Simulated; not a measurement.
# Ga8RuU2, PBE: a self-consistent calculation at fixed positions

Program: an electronic-structure code (development build), plane waves with its own PAW datasets. The cell matches entry 1527454 of the Crystallography Open Database, at 1.024 times its volume per atom.

## Input

Lengths are in Å, energies in eV and positions fractional. Keys for the starting density, mixing and convergence are left out.

```yaml
crystal:
  lattice:
    - [4.327408, 0.0, 0.0]
    - [0.0, 4.327408, 0.0]
    - [0.0, 0.0, 11.147895]
  atoms:
    - { symbol: Ga, position: [0.0, 0.5, 0.882] }
    - { symbol: Ga, position: [0.5, 0.0, 0.882] }
    - { symbol: Ga, position: [0.0, 0.5, 0.118] }
    - { symbol: Ga, position: [0.5, 0.0, 0.118] }
    - { symbol: Ga, position: [0.0, 0.5, 0.5] }
    - { symbol: Ga, position: [0.5, 0.0, 0.5] }
    - { symbol: Ru, position: [0.0, 0.0, 0.0] }
    - { symbol: U, position: [0.0, 0.0, 0.6921] }
    - { symbol: U, position: [0.0, 0.0, 0.3079] }
    - { symbol: Ga, position: [0.5, 0.5, 0.704] }
    - { symbol: Ga, position: [0.5, 0.5, 0.296] }
kpoints:
  mp_grid: { grid: [4, 4, 2], shift: [0.0, 0.0, 0.0] }
magnetization:
  spin_polarized: false
scf:
  occupations: { method: fermi_dirac }
  lower_state_search: "off"
hamiltonian:
  pseudopotentials: { kind: paw }
  xc: pbe
basis:
  ecutwfc: 420
```

## Result

- Free energy: -64327.1604 eV per cell, -5847.9237 eV per atom (its zero depends on the PAW datasets)
- Energy extrapolated to zero smearing: -64326.9305 eV per cell
- Valence electrons: 148
- k-points at the start of the run: 12
- Spin: not polarised

Electrons near each atom are the smooth valence density's integral over a sphere (radii in Å: Ga 1.40, Ru 1.40, U 1.40). The spheres may overlap, only waves up to 11 Å⁻¹ are summed, and the values aren't ionic charges.

| Atom | Electrons |
|---|---|
| Ga 1 | 12.15 |
| Ga 2 | 12.15 |
| Ga 3 | 12.15 |
| Ga 4 | 12.15 |
| Ga 5 | 12.00 |
| Ga 6 | 12.00 |
| Ru 7 | 15.48 |
| U 8 | 10.85 |
| U 9 | 10.85 |
| Ga 10 | 12.01 |
| Ga 11 | 12.01 |

Long-wave Fourier components of the smooth valence density, as the integral over the cell of the density times exp(-iG·r), in electrons:

| h k l | d, Å | Re | Im |
|---|---|---|---|
| 0 0 1 | 11.148 | 10.9 | 0.00 |
| 0 0 2 | 5.574 | 5.90 | 0.00 |
| 0 1 0 | 4.327 | 8.47 | 0.00 |
| 1 0 0 | 4.327 | 8.47 | 0.00 |
| 0 1 1 | 4.034 | 12.3 | 0.00 |
| 0 1 -1 | 4.034 | 12.3 | 0.00 |
| 1 0 1 | 4.034 | 12.3 | 0.00 |
| 1 0 -1 | 4.034 | 12.3 | 0.00 |
| 0 0 3 | 3.716 | -4.75 | 0.00 |
| 0 1 2 | 3.418 | 17.3 | 0.00 |
| 0 1 -2 | 3.418 | 17.3 | 0.00 |
| 1 0 2 | 3.418 | 17.3 | 0.00 |
| 1 0 -2 | 3.418 | 17.3 | 0.00 |
| 1 1 0 | 3.060 | -15.9 | 0.00 |

This state isn't known to be the ground state.
